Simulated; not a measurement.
# Mo2Si4, PBE: a self-consistent calculation at fixed positions

Program: an electronic-structure code (development build), plane waves with its own PAW datasets. The cell is disordered. It was generated, and needn't be a real material.

## Input

Lengths are in Å, energies in eV and positions fractional. Keys for the starting density, mixing and convergence are left out.

```yaml
crystal:
  lattice:
    - [4.282235, -0.545625, -0.072248]
    - [0.549497, 4.04297, 0.64004]
    - [0.331653, -0.106821, 4.867985]
  atoms:
    - { symbol: Mo, position: [0.771008, 0.769872, 0.845712] }
    - { symbol: Mo, position: [0.29873, 0.55068, 0.573676] }
    - { symbol: Si, position: [0.035113, 0.241855, 0.00669] }
    - { symbol: Si, position: [0.869931, 0.216136, 0.457275] }
    - { symbol: Si, position: [0.418359, 0.097526, 0.287953] }
    - { symbol: Si, position: [0.811136, 0.736506, 0.340178] }
kpoints:
  mp_grid: { grid: [4, 5, 4], shift: [0.5, 0.5, 0.5] }
magnetization:
  spin_polarized: false
scf:
  occupations: { method: fermi_dirac }
  lower_state_search: "off"
hamiltonian:
  pseudopotentials: { kind: paw }
  xc: pbe
basis:
  ecutwfc: 420
```

## Result

- Free energy: -12450.5371 eV per cell, -2075.0895 eV per atom (its zero depends on the PAW datasets)
- Energy extrapolated to zero smearing: -12450.4737 eV per cell
- Valence electrons: 44
- k-points at the start of the run: 40
- Spin: not polarised

Electrons near each atom are the smooth valence density's integral over a sphere (radii in Å: Mo 1.40, Si 1.40). The spheres may overlap, only waves up to 11 Å⁻¹ are summed, and the values aren't ionic charges.

| Atom | Electrons |
|---|---|
| Mo 1 | 12.99 |
| Mo 2 | 13.06 |
| Si 3 | 3.97 |
| Si 4 | 4.52 |
| Si 5 | 4.04 |
| Si 6 | 4.57 |

Long-wave Fourier components of the smooth valence density, as its integral over the cell times exp(-iG·r), in electrons:

| h k l | d, Å | Re | Im |
|---|---|---|---|
| 0 0 1 | 4.824 | -5.46 | 8.65 |
| 1 0 0 | 4.311 | 0.89 | 2.44 |
| 0 1 0 | 4.088 | -6.22 | 9.95 |
| 0 1 1 | 3.363 | -0.80 | -2.15 |
| 1 0 1 | 3.303 | 0.81 | 10.4 |
| 1 0 -1 | 3.133 | 5.79 | 9.65 |
| 1 -1 0 | 2.969 | 7.76 | 8.10 |
| 1 1 0 | 2.964 | -4.28 | 7.05 |
| 0 1 -1 | 2.921 | 13.8 | 4.83 |
| 1 1 1 | 2.699 | -11.4 | -6.95 |
| 1 -1 -1 | 2.607 | 7.63 | -10.8 |
| 1 -1 1 | 2.457 | 0.63 | -0.35 |
| 0 0 2 | 2.412 | 1.77 | 1.68 |
| 1 1 -1 | 2.381 | -2.96 | -1.17 |

This state isn't known to be the ground state.
